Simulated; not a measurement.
# ZnBr, a composed functional: a self-consistent calculation at fixed positions

Program: an electronic-structure code (development build), plane waves with its own PAW datasets. The cell is a known structure type with other elements put in, then strained and with its atoms displaced. It was generated, and needn't be a real material.

## Input

Lengths are in Å, energies in eV and positions fractional. Keys for the starting density, mixing and convergence are left out.

```yaml
crystal:
  lattice:
    - [3.721193, 0.010241, -0.041889]
    - [0.010241, 3.719965, 0.014082]
    - [-0.041889, 0.014082, 3.681888]
  atoms:
    - { symbol: Zn, position: [0.529347, 0.498222, 0.504804] }
    - { symbol: Br, position: [0.990201, 0.988055, 0.980508] }
kpoints:
  mp_grid: { grid: [5, 5, 5], shift: [0.5, 0.5, 0.5] }
magnetization:
  spin_polarized: false
scf:
  occupations: { method: fermi_dirac }
  lower_state_search: "off"
hamiltonian:
  pseudopotentials: { kind: paw }
  xc: { exchange: slater, correlation: lda }
basis:
  ecutwfc: 420
```

## Result

- Free energy: -5939.7633 eV per cell, -2969.8817 eV per atom (its zero depends on the PAW datasets)
- Energy extrapolated to zero smearing: -5939.7455 eV per cell
- Valence electrons: 19
- k-points at the start of the run: 63
- Spin: not polarised

Electrons near each atom are the smooth valence density's integral over a sphere (radii in Å: Zn 1.40, Br 1.40). The spheres may overlap, only waves up to 11 Å⁻¹ are summed, and the values aren't ionic charges.

| Atom | Electrons |
|---|---|
| Zn 1 | 10.77 |
| Br 2 | 5.92 |

Long-wave Fourier components of the smooth valence density, as its integral over the cell times exp(-iG·r), in electrons:

| h k l | d, Å | Re | Im |
|---|---|---|---|
| 1 0 0 | 3.720 | -5.22 | 1.94 |
| 0 1 0 | 3.720 | -5.37 | 0.19 |
| 0 0 1 | 3.681 | -5.40 | 0.75 |
| 1 0 -1 | 2.647 | 9.87 | -1.33 |
| 1 1 0 | 2.638 | 9.79 | -1.05 |
| 0 1 1 | 2.627 | 9.84 | 0.27 |
| 1 -1 0 | 2.623 | 9.72 | -1.54 |
| 0 1 -1 | 2.607 | 9.79 | 0.22 |
| 1 0 1 | 2.588 | 9.52 | -1.27 |
| 1 -1 -1 | 2.158 | -5.67 | 0.98 |
| 1 1 -1 | 2.155 | -5.69 | 0.99 |
| 1 1 1 | 2.134 | -5.64 | 1.63 |
| 1 -1 1 | 2.115 | -5.57 | 1.61 |
| 2 0 0 | 1.860 | 6.10 | -2.13 |

This state isn't known to be the ground state.
